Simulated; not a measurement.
# Mn2Sm6N6O, a composed functional: a self-consistent calculation at fixed positions

Program: an electronic-structure code (development build), plane waves with its own PAW datasets. The cell is a slab in vacuum. It was generated, and needn't be a real material.

## Input

Lengths are in Å, energies in eV and positions fractional. Keys for the starting density, mixing and convergence are left out.

```yaml
crystal:
  lattice:
    - [6.194723, 0.0, 0.0]
    - [-0.655312, 6.150206, 0.0]
    - [0.0, 0.0, 18.860429]
  atoms:
    - { symbol: Mn, position: [0.258672, 0.279687, 0.26531] }
    - { symbol: Mn, position: [0.619262, 0.627475, 0.015447] }
    - { symbol: Sm, position: [0.805795, 0.124918, 0.249324] }
    - { symbol: Sm, position: [0.288771, 0.819716, 0.208102] }
    - { symbol: Sm, position: [0.148099, 0.312495, 0.107151] }
    - { symbol: Sm, position: [0.075811, 0.77743, 0.023736] }
    - { symbol: Sm, position: [0.620817, 0.084896, 0.06669] }
    - { symbol: Sm, position: [0.720028, 0.574148, 0.174494] }
    - { symbol: "N", position: [0.085174, 0.450126, 0.218437] }
    - { symbol: "N", position: [0.183945, 0.05007, 0.307407] }
    - { symbol: "N", position: [0.486513, 0.215679, 0.183995] }
    - { symbol: "N", position: [0.813371, 0.44694, 0.045644] }
    - { symbol: "N", position: [0.616147, 0.762933, 0.290102] }
    - { symbol: "N", position: [0.42214, 0.703128, 0.083029] }
    - { symbol: O, position: [0.953498, 0.936346, 0.13635] }
kpoints:
  mp_grid: { grid: [3, 3, 1], shift: [0.5, 0.5, 0.0] }
magnetization:
  spin_polarized: false
scf:
  occupations: { method: fermi_dirac }
  lower_state_search: "off"
hamiltonian:
  pseudopotentials: { kind: paw }
  xc:
    exchange: { pbe: { weight: 1.0, kappa: 1.205, mu: 0.2418 } }
    correlation: { pbe: { weight: 1.0, beta: 0.0625 } }
basis:
  ecutwfc: 420
```

## Result

- Free energy: -60373.4175 eV per cell, -4024.8945 eV per atom (its zero depends on the PAW datasets)
- Energy extrapolated to zero smearing: -60371.3662 eV per cell
- Valence electrons: 162
- k-points at the start of the run: 5
- Spin: not polarised

Electrons near each atom are the smooth valence density's integral over a sphere (radii in Å: Mn 1.40, Sm 1.40, N 1.02, O 0.95). The spheres may overlap, only waves up to 11 Å⁻¹ are summed, and the values aren't ionic charges.

| Atom | Electrons |
|---|---|
| Mn 1 | 15.61 |
| Mn 2 | 15.05 |
| Sm 3 | 13.72 |
| Sm 4 | 13.70 |
| Sm 5 | 13.80 |
| Sm 6 | 13.76 |
| Sm 7 | 13.74 |
| Sm 8 | 13.73 |
| N 9 | 4.88 |
| N 10 | 4.84 |
| N 11 | 4.72 |
| N 12 | 4.82 |
| N 13 | 4.45 |
| N 14 | 4.78 |
| O 15 | 5.58 |

Long-wave Fourier components of the smooth valence density, as its integral over the cell times exp(-iG·r), in electrons:

| h k l | d, Å | Re | Im |
|---|---|---|---|
| 0 0 1 | 18.860 | 79.5 | -107 |
| 0 0 2 | 9.430 | -18.8 | -61.9 |
| 0 0 3 | 6.287 | 2.70 | 2.60 |
| 1 0 0 | 6.160 | -0.94 | 0.77 |
| 0 1 0 | 6.150 | 0.73 | 1.72 |
| 1 0 1 | 5.856 | -8.83 | 9.67 |
| 1 0 -1 | 5.856 | 5.13 | 11.6 |
| 0 1 1 | 5.847 | -20.2 | 8.93 |
| 0 1 -1 | 5.847 | 3.35 | 20.4 |
| 1 0 2 | 5.157 | 2.20 | 15.9 |
| 1 0 -2 | 5.157 | -8.20 | 16.4 |
| 0 1 2 | 5.152 | -8.62 | 30.3 |
| 0 1 -2 | 5.152 | -12.4 | 18.3 |
| 0 0 4 | 4.715 | 35.3 | -18.2 |

This state isn't known to be the ground state.
